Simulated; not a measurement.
# Y8Ir2, PBE: a self-consistent calculation at fixed positions

Program: an electronic-structure code (development build), plane waves with its own PAW datasets. The cell is a known structure type with other elements put in, then strained and with its atoms displaced. It was generated, and needn't be a real material.

## Input

Lengths are in Å, energies in eV and positions fractional. Keys for the starting density, mixing and convergence are left out.

```yaml
crystal:
  lattice:
    - [-4.309548, 4.242577, 3.897328]
    - [4.289444, -4.288499, 3.925417]
    - [4.265637, 4.244588, -3.947289]
  atoms:
    - { symbol: "Y", position: [0.223815, 0.937072, 0.302066] }
    - { symbol: "Y", position: [0.668529, 0.865781, 0.197746] }
    - { symbol: "Y", position: [0.621161, 0.92166, 0.691989] }
    - { symbol: "Y", position: [0.68595, 0.484338, 0.818055] }
    - { symbol: "Y", position: [0.517838, 0.323121, 0.202279] }
    - { symbol: "Y", position: [0.053087, 0.755967, 0.700891] }
    - { symbol: "Y", position: [0.149869, 0.334694, 0.832209] }
    - { symbol: "Y", position: [0.076788, 0.383226, 0.322759] }
    - { symbol: Ir, position: [0.991435, 0.00073, 0.992181] }
    - { symbol: Ir, position: [0.754773, 0.239509, 0.491457] }
kpoints:
  mp_grid: { grid: [3, 3, 3], shift: [0.0, 0.0, 0.5] }
magnetization:
  spin_polarized: false
scf:
  occupations: { method: fermi_dirac }
  lower_state_search: "off"
hamiltonian:
  pseudopotentials: { kind: paw }
  xc: pbe
basis:
  ecutwfc: 420
```

## Result

- Free energy: -54663.3498 eV per cell, -5466.3350 eV per atom (its zero depends on the PAW datasets)
- Energy extrapolated to zero smearing: -54663.1381 eV per cell
- Valence electrons: 122
- k-points at the start of the run: 14
- Spin: not polarised

Electrons near each atom are the smooth valence density's integral over a sphere (radii in Å: Y 1.40, Ir 1.40). The spheres may overlap, only waves up to 11 Å⁻¹ are summed, and the values aren't ionic charges.

| Atom | Electrons |
|---|---|
| Y 1 | 8.97 |
| Y 2 | 9.01 |
| Y 3 | 8.99 |
| Y 4 | 8.93 |
| Y 5 | 8.99 |
| Y 6 | 9.01 |
| Y 7 | 8.94 |
| Y 8 | 8.94 |
| Ir 9 | 16.28 |
| Ir 10 | 16.21 |

Long-wave Fourier components of the smooth valence density, as its integral over the cell times exp(-iG·r), in electrons:

| h k l | d, Å | Re | Im |
|---|---|---|---|
| 1 -1 0 | 6.056 | 1.70 | 1.64 |
| 0 0 1 | 5.994 | 0.94 | -0.78 |
| 1 0 -1 | 5.788 | 14.2 | -16.1 |
| 0 1 -1 | 5.786 | 15.1 | 14.9 |
| 0 1 0 | 5.758 | 14.0 | -14.0 |
| 1 0 0 | 5.718 | 14.9 | 15.5 |
| 1 -1 -1 | 4.277 | 32.8 | -1.92 |
| 1 -1 1 | 4.243 | 32.9 | -0.01 |
| 1 1 -1 | 3.911 | 2.15 | 1.05 |
| 1 -2 0 | 3.445 | 1.37 | -1.58 |
| 2 -1 -1 | 3.443 | 4.01 | 0.68 |
| 1 -2 1 | 3.442 | 0.49 | 3.26 |
| 1 0 -2 | 3.434 | 3.37 | -1.17 |
| 0 1 -2 | 3.425 | -2.34 | -3.01 |

This state isn't known to be the ground state.
